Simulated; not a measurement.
# Hg2Na6S4, r2SCAN: a self-consistent calculation at fixed positions

Program: an electronic-structure code (development build), plane waves with its own PAW datasets. The cell is a known structure type with other elements put in, then strained and with its atoms displaced. It was generated, and needn't be a real material.

## Input

Lengths are in Å, energies in eV and positions fractional. Keys for the starting density, mixing and convergence are left out.

```yaml
crystal:
  lattice:
    - [-0.021776, 0.021222, 6.995275]
    - [6.49196, 0.007033, -0.020146]
    - [3.263802, 6.373083, -3.488352]
  atoms:
    - { symbol: Hg, position: [0.005378, 0.006506, 0.995929] }
    - { symbol: Hg, position: [0.505196, 0.02011, 0.993515] }
    - { symbol: Na, position: [0.270732, 0.52021, 0.986545] }
    - { symbol: Na, position: [0.782928, 0.502262, 0.004435] }
    - { symbol: S, position: [0.110069, 0.155061, 0.243247] }
    - { symbol: S, position: [0.849736, 0.83336, 0.746236] }
    - { symbol: S, position: [0.364151, 0.391257, 0.735275] }
    - { symbol: S, position: [0.657236, 0.579472, 0.256927] }
    - { symbol: Na, position: [0.45923, 0.788251, 0.434312] }
    - { symbol: Na, position: [0.982827, 0.238652, 0.508994] }
    - { symbol: Na, position: [0.556134, 0.205466, 0.539383] }
    - { symbol: Na, position: [0.955089, 0.769038, 0.48153] }
kpoints:
  mp_grid: { grid: [3, 3, 3], shift: [0.0, 0.0, 0.0] }
magnetization:
  spin_polarized: false
scf:
  occupations: { method: gaussian, width: 0.0286 }
  lower_state_search: "off"
hamiltonian:
  pseudopotentials: { kind: paw }
  xc: r2scan
basis:
  ecutwfc: 500
```

## Result

- Free energy: -40219.5978 eV per cell, -3351.6331 eV per atom (its zero depends on the PAW datasets)
- Energy extrapolated to zero smearing: -40219.5973 eV per cell
- Valence electrons: 118
- k-points at the start of the run: 14
- Spin: not polarised

Electrons near each atom are the smooth valence density's integral over a sphere (radii in Å: Hg 1.40, Na 1.40, S 1.32). The spheres may overlap, only waves up to 11 Å⁻¹ are summed, and the values aren't ionic charges.

| Atom | Electrons |
|---|---|
| Hg 1 | 18.66 |
| Hg 2 | 18.68 |
| Na 3 | 8.26 |
| Na 4 | 8.41 |
| S 5 | 5.39 |
| S 6 | 5.39 |
| S 7 | 5.41 |
| S 8 | 5.33 |
| Na 9 | 8.26 |
| Na 10 | 8.33 |
| Na 11 | 8.30 |
| Na 12 | 8.29 |

Long-wave Fourier components of the smooth valence density, as its integral over the cell times exp(-iG·r), in electrons:

| h k l | d, Å | Re | Im |
|---|---|---|---|
| 0 0 1 | 6.380 | 19.6 | -0.21 |
| 1 0 0 | 6.150 | 1.78 | 5.09 |
| 1 0 -1 | 6.118 | -0.37 | -3.13 |
| 0 1 1 | 5.791 | 17.3 | -0.81 |
| 0 1 0 | 5.781 | 21.2 | -2.28 |
| 1 -1 -1 | 4.773 | 2.18 | -2.57 |
| 1 1 0 | 4.744 | -0.53 | 0.81 |
| 1 -1 0 | 3.827 | 8.02 | -0.54 |
| 1 -1 -2 | 3.817 | -13.0 | 0.11 |
| 1 1 1 | 3.817 | -19.3 | -0.78 |
| 1 1 -1 | 3.796 | 18.6 | 1.41 |
| 1 0 1 | 3.644 | -0.04 | -4.25 |
| 1 0 -2 | 3.624 | 0.24 | 4.37 |
| 0 1 2 | 3.561 | 8.95 | -1.06 |

This state isn't known to be the ground state.
